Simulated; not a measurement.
# NiF6O2, r2SCAN: a self-consistent calculation at fixed positions

Program: an electronic-structure code (development build), plane waves with its own PAW datasets. The cell is a known structure type with other elements put in, at an estimated volume. It was generated, and needn't be a real material.

## Input

Lengths are in Å, energies in eV and positions fractional. Keys for the starting density, mixing and convergence are left out.

```yaml
crystal:
  lattice:
    - [4.934407, 0.0, 0.0]
    - [1.053396, 4.874633, 0.0]
    - [0.029977, 0.99535, 4.893178]
  atoms:
    - { symbol: Ni, position: [0.0, 0.0, 0.0] }
    - { symbol: F, position: [0.08929, 0.23128, 0.68493] }
    - { symbol: F, position: [0.91071, 0.76872, 0.31507] }
    - { symbol: O, position: [0.5379, 0.57518, 0.55197] }
    - { symbol: O, position: [0.4621, 0.42482, 0.44803] }
    - { symbol: F, position: [0.22848, 0.6859, 0.90448] }
    - { symbol: F, position: [0.77152, 0.3141, 0.09552] }
    - { symbol: F, position: [0.29551, 0.05159, 0.19543] }
    - { symbol: F, position: [0.70449, 0.94841, 0.80457] }
kpoints:
  mp_grid: { grid: [4, 4, 4], shift: [0.5, 0.0, 0.5] }
magnetization:
  spin_polarized: false
scf:
  occupations: { method: fermi_dirac }
  lower_state_search: "off"
hamiltonian:
  pseudopotentials: { kind: paw }
  xc: r2scan
basis:
  ecutwfc: 500
```

## Result

- Free energy: -11825.6069 eV per cell, -1313.9563 eV per atom (its zero depends on the PAW datasets)
- Energy extrapolated to zero smearing: -11825.4821 eV per cell
- Valence electrons: 72
- k-points at the start of the run: 32
- Spin: not polarised

Electrons near each atom are the smooth valence density's integral over a sphere (radii in Å: Ni 1.38, F 0.96, O 0.95). The spheres may overlap, only waves up to 11 Å⁻¹ are summed, and the values aren't ionic charges.

| Atom | Electrons |
|---|---|
| Ni 1 | 18.60 |
| F 2 | 6.58 |
| F 3 | 6.58 |
| O 4 | 6.02 |
| O 5 | 6.02 |
| F 6 | 6.57 |
| F 7 | 6.57 |
| F 8 | 6.58 |
| F 9 | 6.58 |

Long-wave Fourier components of the smooth valence density, as its integral over the cell times exp(-iG·r), in electrons:

| h k l | d, Å | Re | Im |
|---|---|---|---|
| 0 0 1 | 4.893 | 15.9 | 0.00 |
| 1 0 0 | 4.820 | 14.8 | 0.00 |
| 0 1 0 | 4.777 | 15.2 | 0.00 |
| 1 1 0 | 3.827 | 19.6 | 0.00 |
| 0 1 1 | 3.820 | 21.2 | 0.00 |
| 1 0 -1 | 3.499 | 17.4 | 0.00 |
| 1 0 1 | 3.372 | 19.0 | 0.00 |
| 1 1 1 | 3.226 | 14.4 | 0.00 |
| 0 1 -1 | 3.121 | 20.0 | 0.00 |
| 1 -1 0 | 3.079 | 18.0 | 0.00 |
| 1 1 -1 | 2.840 | 15.2 | 0.00 |
| 1 -1 -1 | 2.805 | 14.2 | 0.00 |
| 0 0 2 | 2.447 | 6.98 | 0.00 |
| 1 -1 1 | 2.444 | -21.9 | 0.00 |

This state isn't known to be the ground state.
